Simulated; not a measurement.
# Fe2Cr4S8, r2SCAN: a self-consistent calculation at fixed positions

Program: an electronic-structure code (development build), plane waves with its own PAW datasets. The cell is strained, with displaced atoms. It was generated, and needn't be a real material.

## Input

Lengths are in Å, energies in eV and positions fractional. Keys for the starting density, mixing and convergence are left out.

```yaml
crystal:
  lattice:
    - [-0.000584, 5.104776, 5.097567]
    - [5.104418, -0.003968, 5.100951]
    - [5.100774, 5.104516, -0.000323]
  atoms:
    - { symbol: Fe, position: [0.032361, 0.995985, 0.998824] }
    - { symbol: Fe, position: [0.255534, 0.288289, 0.214631] }
    - { symbol: Cr, position: [0.603162, 0.64021, 0.652993] }
    - { symbol: Cr, position: [0.114882, 0.649354, 0.653343] }
    - { symbol: Cr, position: [0.601755, 0.666176, 0.1021] }
    - { symbol: Cr, position: [0.642917, 0.165312, 0.613775] }
    - { symbol: S, position: [0.370222, 0.434387, 0.377381] }
    - { symbol: S, position: [0.394202, 0.830394, 0.895722] }
    - { symbol: S, position: [0.384549, 0.386637, 0.894883] }
    - { symbol: S, position: [0.86625, 0.411388, 0.831146] }
    - { symbol: S, position: [0.844014, 0.387036, 0.410723] }
    - { symbol: S, position: [0.860143, 0.871467, 0.903228] }
    - { symbol: S, position: [0.318639, 0.876738, 0.399305] }
    - { symbol: S, position: [0.918112, 0.866253, 0.383833] }
kpoints:
  mp_grid: { grid: [3, 3, 3], shift: [0.0, 0.0, 0.0] }
magnetization:
  spin_polarized: false
scf:
  occupations: { method: fermi_dirac }
  lower_state_search: "off"
hamiltonian:
  pseudopotentials: { kind: paw }
  xc: r2scan
basis:
  ecutwfc: 500
```

## Result

- Free energy: -29747.4253 eV per cell, -2124.8161 eV per atom (its zero depends on the PAW datasets)
- Energy extrapolated to zero smearing: -29747.0228 eV per cell
- Valence electrons: 136
- k-points at the start of the run: 14
- Spin: not polarised

Electrons near each atom are the smooth valence density's integral over a sphere (radii in Å: Fe 1.40, Cr 1.40, S 1.32). The spheres may overlap, only waves up to 11 Å⁻¹ are summed, and the values aren't ionic charges.

| Atom | Electrons |
|---|---|
| Fe 1 | 15.69 |
| Fe 2 | 15.92 |
| Cr 3 | 13.37 |
| Cr 4 | 13.37 |
| Cr 5 | 13.38 |
| Cr 6 | 13.13 |
| S 7 | 5.31 |
| S 8 | 5.67 |
| S 9 | 5.79 |
| S 10 | 5.35 |
| S 11 | 5.40 |
| S 12 | 5.38 |
| S 13 | 5.35 |
| S 14 | 5.31 |

Long-wave Fourier components of the smooth valence density, as its integral over the cell times exp(-iG·r), in electrons:

| h k l | d, Å | Re | Im |
|---|---|---|---|
| 0 1 0 | 5.897 | -7.62 | 9.77 |
| 1 0 0 | 5.891 | -4.03 | -1.42 |
| 0 0 1 | 5.891 | 3.01 | 7.75 |
| 1 1 1 | 5.891 | -6.23 | -2.14 |
| 1 0 1 | 5.107 | -8.67 | -5.74 |
| 0 1 1 | 5.103 | -1.92 | 1.00 |
| 1 1 0 | 5.099 | 9.39 | 0.60 |
| 1 -1 0 | 3.611 | 23.8 | 1.25 |
| 0 1 -1 | 3.610 | 24.8 | 5.15 |
| 1 2 1 | 3.608 | 25.3 | -3.27 |
| 1 1 2 | 3.608 | 24.3 | -0.92 |
| 2 1 1 | 3.607 | 22.2 | -5.39 |
| 1 0 -1 | 3.606 | 23.5 | -6.03 |
| 1 -1 1 | 3.080 | 34.0 | -19.6 |

This state isn't known to be the ground state.
